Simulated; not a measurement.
# OsO2K2Cl4, r2SCAN with spin-orbit coupling: a self-consistent calculation at fixed positions

Program: an electronic-structure code (development build), plane waves with its own PAW datasets. The cell is strained, with displaced atoms. It was generated, and needn't be a real material.

## Input

Lengths are in Å, energies in eV and positions fractional. Keys for the starting density, mixing and convergence are left out.

```yaml
crystal:
  lattice:
    - [-3.50467, 3.610654, 4.383833]
    - [3.581055, -3.65462, 4.479977]
    - [3.47, 3.61995, -4.418956]
  atoms:
    - { symbol: Os, position: [0.002042, 0.000867, 0.004505] }
    - { symbol: O, position: [0.208421, 0.205738, 0.995979] }
    - { symbol: O, position: [0.784564, 0.786569, 0.999019] }
    - { symbol: K, position: [0.744389, 0.245337, 0.495027] }
    - { symbol: K, position: [0.251167, 0.745482, 0.502289] }
    - { symbol: Cl, position: [0.232374, 0.230457, 0.458716] }
    - { symbol: Cl, position: [0.224212, 0.766737, 0.991766] }
    - { symbol: Cl, position: [0.769502, 0.771608, 0.537817] }
    - { symbol: Cl, position: [0.769781, 0.228492, 0.008411] }
kpoints:
  mp_grid: { grid: [3, 3, 4], shift: [0.5, 0.5, 0.0] }
magnetization:
  noncollinear: true
  spin_orbit: true
scf:
  occupations: { method: fermi_dirac }
hamiltonian:
  pseudopotentials: { kind: paw_fr }
  xc: r2scan
basis:
  ecutwfc: 500
```

## Result

- Free energy: -19933.8555 eV per cell, -2214.8728 eV per atom (its zero depends on the PAW datasets)
- Energy extrapolated to zero smearing: -19933.8530 eV per cell
- Valence electrons: 74
- k-points at the start of the run: 19
- Spin: spinor wavefunctions, with every site's spin moment under 0.01 μB

Electrons near each atom are the smooth valence density's integral over a sphere (radii in Å: Os 1.40, O 0.95, K 1.40, Cl 1.28). The spheres may overlap, only waves up to 11 Å⁻¹ are summed, and the values aren't ionic charges.

| Atom | Electrons |
|---|---|
| Os 1 | 15.31 |
| O 2 | 5.55 |
| O 3 | 5.52 |
| K 4 | 7.79 |
| K 5 | 7.79 |
| Cl 6 | 6.32 |
| Cl 7 | 6.30 |
| Cl 8 | 6.29 |
| Cl 9 | 6.29 |

Long-wave Fourier components of the smooth valence density, as the integral over the cell of the density times exp(-iG·r), in electrons:

| h k l | d, Å | Re | Im |
|---|---|---|---|
| 0 1 -1 | 5.629 | 19.5 | 0.32 |
| 1 0 0 | 5.576 | 18.4 | -0.06 |
| 0 1 0 | 5.564 | 18.7 | 0.03 |
| 1 0 -1 | 5.472 | 18.0 | 0.21 |
| 1 -1 0 | 5.072 | 9.97 | 0.06 |
| 0 0 1 | 5.024 | 9.88 | -0.42 |
| 1 1 -1 | 4.431 | 9.95 | -0.50 |
| 1 -1 1 | 3.615 | 14.9 | -0.44 |
| 1 -1 -1 | 3.525 | 14.6 | -0.18 |
| 0 2 -1 | 3.369 | 12.8 | 0.02 |
| 1 1 0 | 3.332 | 12.6 | 0.27 |
| 1 1 -2 | 3.314 | 12.4 | 1.09 |
| 2 0 -1 | 3.306 | 12.4 | -0.47 |
| 1 -2 1 | 3.050 | 8.45 | -0.23 |

This state isn't known to be the ground state.
